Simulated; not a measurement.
# O6Ba2B2Ca, PBE: a self-consistent calculation at fixed positions

Program: an electronic-structure code (development build), plane waves with its own PAW datasets. The cell matches entry 1510656 of the Crystallography Open Database, at 1.036 times its volume per atom.

## Input

Lengths are in Å, energies in eV and positions fractional. Keys for the starting density, mixing and convergence are left out.

```yaml
crystal:
  lattice:
    - [0.0, 5.497323, 0.0]
    - [4.87594, -2.748662, 0.0]
    - [-1.581665, 2.748662, -5.851168]
  atoms:
    - { symbol: O, position: [0.278, 0.378, 0.822] }
    - { symbol: O, position: [0.722, 0.622, 0.178] }
    - { symbol: Ba, position: [0.21117, 0.73919, 0.31685] }
    - { symbol: Ba, position: [0.78883, 0.26081, 0.68315] }
    - { symbol: O, position: [0.297, 0.7617, 0.7257] }
    - { symbol: O, position: [0.261, 0.2383, 0.2743] }
    - { symbol: O, position: [0.703, 0.2383, 0.2743] }
    - { symbol: O, position: [0.739, 0.7617, 0.7257] }
    - { symbol: B, position: [0.437, 0.626, 0.752] }
    - { symbol: B, position: [0.563, 0.374, 0.248] }
    - { symbol: Ca, position: [0.0, 0.0, 0.0] }
kpoints:
  mp_grid: { grid: [4, 4, 3], shift: [0.0, 0.0, 0.5] }
magnetization:
  spin_polarized: false
scf:
  occupations: { method: fermi_dirac }
  lower_state_search: "off"
hamiltonian:
  pseudopotentials: { kind: paw }
  xc: pbe
total_charge: 1
basis:
  ecutwfc: 420
```

## Result

- Free energy: -17455.7144 eV per cell, -1586.8831 eV per atom (its zero depends on the PAW datasets)
- Energy extrapolated to zero smearing: -17455.6156 eV per cell
- Valence electrons: 71
- k-points at the start of the run: 26
- Spin: not polarised

Electrons near each atom are the smooth valence density's integral over a sphere (radii in Å: O 0.95, Ba 1.40, B 1.15, Ca 1.40). The spheres may overlap, only waves up to 11 Å⁻¹ are summed, and the values aren't ionic charges.

| Atom | Electrons |
|---|---|
| O 1 | 5.78 |
| O 2 | 5.78 |
| Ba 3 | 7.33 |
| Ba 4 | 7.33 |
| O 5 | 5.77 |
| O 6 | 5.77 |
| O 7 | 5.77 |
| O 8 | 5.77 |
| B 9 | 5.04 |
| B 10 | 5.04 |
| Ca 11 | 8.58 |

Long-wave Fourier components of the smooth valence density, as its integral over the cell times exp(-iG·r), in electrons:

| h k l | d, Å | Re | Im |
|---|---|---|---|
| 0 0 1 | 5.851 | 3.89 | 0.00 |
| 0 1 0 | 4.707 | -2.35 | 0.00 |
| 1 -1 1 | 4.616 | 1.06 | 0.00 |
| 1 0 0 | 4.616 | 1.06 | 0.00 |
| 0 1 -1 | 4.249 | 10.5 | 0.00 |
| 1 -1 0 | 4.210 | 6.29 | 0.00 |
| 1 0 1 | 4.210 | 6.29 | 0.00 |
| 0 1 1 | 3.274 | -4.46 | 0.00 |
| 1 -1 2 | 3.229 | 2.96 | 0.00 |
| 1 0 -1 | 3.229 | 2.96 | 0.00 |
| 0 0 2 | 2.926 | -23.7 | 0.00 |
| 0 1 -2 | 2.839 | 4.47 | 0.00 |
| 1 -1 -1 | 2.836 | 21.7 | 0.00 |
| 1 0 2 | 2.836 | 21.7 | 0.00 |

This state isn't known to be the ground state.
